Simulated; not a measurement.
# CuC2N2S2, r2SCAN: a self-consistent calculation at fixed positions

Program: an electronic-structure code (development build), plane waves with its own PAW datasets. The cell is strained, with displaced atoms. It was generated, and needn't be a real material.

## Input

Lengths are in Å, energies in eV and positions fractional. Keys for the starting density, mixing and convergence are left out.

```yaml
crystal:
  lattice:
    - [3.976252, -0.014244, -0.011862]
    - [1.667218, 5.29953, 0.015932]
    - [0.507252, 1.15242, 6.049475]
  atoms:
    - { symbol: Cu, position: [0.019821, 0.008785, 0.010582], spin: 1.0 }
    - { symbol: C, position: [0.224058, 0.502704, 0.803899] }
    - { symbol: C, position: [0.747993, 0.483998, 0.225497] }
    - { symbol: "N", position: [0.836798, 0.276963, 0.170406] }
    - { symbol: "N", position: [0.151069, 0.700047, 0.855328] }
    - { symbol: S, position: [0.339383, 0.221253, 0.723856] }
    - { symbol: S, position: [0.686271, 0.77121, 0.273316] }
kpoints:
  mp_grid: { grid: [5, 4, 3], shift: [0.5, 0.5, 0.0] }
magnetization:
  spin_polarized: true
scf:
  occupations: { method: fermi_dirac }
hamiltonian:
  pseudopotentials: { kind: paw }
  xc: r2scan
basis:
  ecutwfc: 500
```

## Result

- Free energy: -9713.8136 eV per cell, -1387.6877 eV per atom (its zero depends on the PAW datasets)
- Energy extrapolated to zero smearing: -9713.8052 eV per cell
- Valence electrons: 49
- k-points at the start of the run: 30
- Spin: collinear
- Total spin moment of the cell: about 1.0 μB

Electrons near each atom are the smooth valence density's integral over a sphere (radii in Å: Cu 1.40, C 1.06, N 1.02, S 1.32). The spheres may overlap, only waves up to 11 Å⁻¹ are summed, and the values aren't ionic charges. The spin moments are the program's own, from other spheres that don't overlap.

| Atom | Electrons | Spin moment, μB |
|---|---|---|
| Cu 1 | 18.60 | 0.52 |
| C 2 | 4.88 | -0.01 |
| C 3 | 4.70 | -0.01 |
| N 4 | 5.29 | 0.06 |
| N 5 | 5.38 | 0.05 |
| S 6 | 5.60 | 0.05 |
| S 7 | 5.67 | 0.05 |

Long-wave Fourier components of the smooth valence density, as the integral over the cell of the density times exp(-iG·r), in electrons:

| h k l | d, Å | Re | Im |
|---|---|---|---|
| 0 0 1 | 6.046 | 22.6 | -1.71 |
| 0 1 0 | 5.208 | 9.94 | -1.34 |
| 0 1 1 | 4.382 | 14.4 | -1.59 |
| 1 0 0 | 3.797 | 17.2 | -1.52 |
| 0 1 -1 | 3.619 | 13.0 | 0.74 |
| 1 1 0 | 3.600 | 14.0 | -1.87 |
| 1 1 1 | 3.320 | 7.09 | -3.80 |
| 1 0 1 | 3.243 | 31.7 | -3.53 |
| 1 0 -1 | 3.188 | 3.12 | -1.59 |
| 0 0 2 | 3.023 | 3.02 | -0.83 |
| 1 1 -1 | 2.907 | 26.8 | 0.36 |
| 0 1 2 | 2.863 | 10.2 | -2.76 |
| 1 -1 0 | 2.718 | 10.9 | -1.12 |
| 0 2 0 | 2.604 | 7.93 | -2.18 |

This state isn't known to be the ground state.
